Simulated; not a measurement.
# Ti2O2Cl2, PBE: a self-consistent calculation at fixed positions

Program: an electronic-structure code (development build), plane waves with its own PAW datasets. The cell is a known structure type with other elements put in, then strained and with its atoms displaced. It was generated, and needn't be a real material.

## Input

Lengths are in Å, energies in eV and positions fractional. Keys for the starting density, mixing and convergence are left out.

```yaml
crystal:
  lattice:
    - [3.826726, 0.006783, 0.006968]
    - [0.005785, 3.289173, -0.034123]
    - [0.014785, -0.084894, 8.007971]
  atoms:
    - { symbol: Ti, position: [0.979692, 0.524321, 0.091347], spin: 1, spin_axis: [0.44821, -0.00868, 0.89388] }
    - { symbol: Ti, position: [0.499837, 0.984933, 0.938037], spin: 1, spin_axis: [0.44621, 0.01029, -0.89487] }
    - { symbol: O, position: [0.97228, 0.974561, 0.946577] }
    - { symbol: O, position: [0.522829, 0.526305, 0.049695] }
    - { symbol: Cl, position: [0.975823, 0.012016, 0.336729] }
    - { symbol: Cl, position: [0.507297, 0.532998, 0.670941] }
kpoints:
  mp_grid: { grid: [5, 6, 3], shift: [0.0, 0.0, 0.5] }
magnetization:
  noncollinear: true
  spin_orbit: false
scf:
  occupations: { method: fermi_dirac, width: 0.0877 }
hamiltonian:
  pseudopotentials: { kind: paw }
  xc: pbe
basis:
  ecutwfc: 420
```

## Result

- Free energy: -8300.2786 eV per cell, -1383.3798 eV per atom (its zero depends on the PAW datasets)
- Energy extrapolated to zero smearing: -8300.2388 eV per cell
- Valence electrons: 50
- k-points at the start of the run: 46
- Spin: spinor wavefunctions
- Total spin moment of the cell: about (0.5, 0.0, 0.2) μB

Electrons near each atom are the smooth valence density's integral over a sphere (radii in Å: Ti 1.40, O 0.95, Cl 1.28). The spheres may overlap, only waves up to 11 Å⁻¹ are summed, and the values aren't ionic charges. The spin moments are the program's own, under a smooth weight round each atom that overlaps its neighbours', so an atom can show some of a neighbour's spin and they needn't add up to the total.

| Atom | Electrons | Spin moment (x, y, z), μB |
|---|---|---|
| Ti 1 | 11.92 | 0.30, 0.00, 0.14 |
| Ti 2 | 12.28 | 0.11, 0.00, 0.05 |
| O 3 | 5.87 | 0.05, 0.00, 0.03 |
| O 4 | 5.97 | 0.07, 0.00, 0.03 |
| Cl 5 | 6.18 | 0.01, 0.00, 0.00 |
| Cl 6 | 6.16 | 0.01, 0.00, 0.00 |

Long-wave Fourier components of the smooth valence density, as its integral over the cell times exp(-iG·r), in electrons:

| h k l | d, Å | Re | Im |
|---|---|---|---|
| 0 0 1 | 8.007 | 23.7 | -1.44 |
| 0 0 2 | 4.003 | 13.0 | -1.48 |
| 1 0 0 | 3.827 | -0.13 | 3.58 |
| 1 0 1 | 3.458 | -0.05 | -9.58 |
| 1 0 -1 | 3.448 | -1.78 | 13.4 |
| 0 1 0 | 3.289 | 0.16 | 4.01 |
| 0 1 -1 | 3.065 | 1.06 | -0.53 |
| 0 1 1 | 3.020 | -0.07 | 6.11 |
| 1 0 2 | 2.771 | -1.57 | 0.35 |
| 1 0 -2 | 2.761 | -2.38 | 1.87 |
| 0 0 3 | 2.669 | 12.3 | -0.79 |
| 0 1 -2 | 2.568 | 0.93 | -17.9 |
| 0 1 2 | 2.515 | 3.02 | 20.7 |
| 1 1 0 | 2.499 | 0.03 | -0.81 |

This state isn't known to be the ground state.
